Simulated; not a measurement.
# BrSb, PBE: a self-consistent calculation at fixed positions

Program: an electronic-structure code (development build), plane waves with its own PAW datasets. The system is an isolated atom, molecule or cluster in a periodic box.

## Input

Lengths are in Å, energies in eV and positions fractional. Keys for the starting density, mixing and convergence are left out.

```yaml
crystal:
  lattice:
    - [10.065076, 0.0, 0.0]
    - [0.0, 8.642377, 0.0]
    - [0.0, 0.0, 14.379443]
  atoms:
    - { symbol: Br, position: [0.992245, 0.900931, 0.665846] }
    - { symbol: Sb, position: [0.160025, 0.94161, 0.874148] }
kpoints:
  mp_grid: { grid: [1, 1, 1], shift: [0.0, 0.0, 0.0] }
magnetization:
  spin_polarized: false
scf:
  occupations: { method: cold, width: 0.0941 }
  lower_state_search: "off"
hamiltonian:
  pseudopotentials: { kind: paw }
  xc: pbe
basis:
  ecutwfc: 420
```

## Result

- Free energy: -9264.2263 eV per cell, -4632.1132 eV per atom (its zero depends on the PAW datasets)
- Energy extrapolated to zero smearing: -9264.2058 eV per cell
- Valence electrons: 22
- k-points at the start of the run: 1
- Spin: not polarised

Electrons near each atom are the smooth valence density's integral over a sphere (radii in Å: Br 1.40, Sb 1.40). The spheres may overlap, only waves up to 11 Å⁻¹ are summed, and the values aren't ionic charges.

| Atom | Electrons |
|---|---|
| Br 1 | 5.83 |
| Sb 2 | 12.70 |

Long-wave Fourier components of the smooth valence density, as its integral over the cell times exp(-iG·r), in electrons:

| h k l | d, Å | Re | Im |
|---|---|---|---|
| 0 0 1 | 14.379 | 6.55 | 16.2 |
| 1 0 0 | 10.065 | 14.1 | -11.4 |
| 0 1 0 | 8.642 | 17.9 | 8.64 |
| 1 0 1 | 8.246 | 9.78 | 2.56 |
| 1 0 -1 | 8.246 | -5.95 | -18.8 |
| 0 1 1 | 7.407 | -0.35 | 14.7 |
| 0 1 -1 | 7.407 | 12.7 | -11.6 |
| 0 0 2 | 7.190 | -3.26 | 7.86 |
| 1 1 0 | 6.557 | 15.0 | -3.99 |
| 1 -1 0 | 6.557 | 7.50 | -15.8 |
| 1 1 1 | 5.966 | 7.14 | 4.06 |
| 1 1 -1 | 5.966 | 2.58 | -18.0 |
| 1 -1 1 | 5.966 | 10.8 | -1.20 |
| 1 -1 -1 | 5.966 | -12.0 | -12.9 |

This state isn't known to be the ground state.
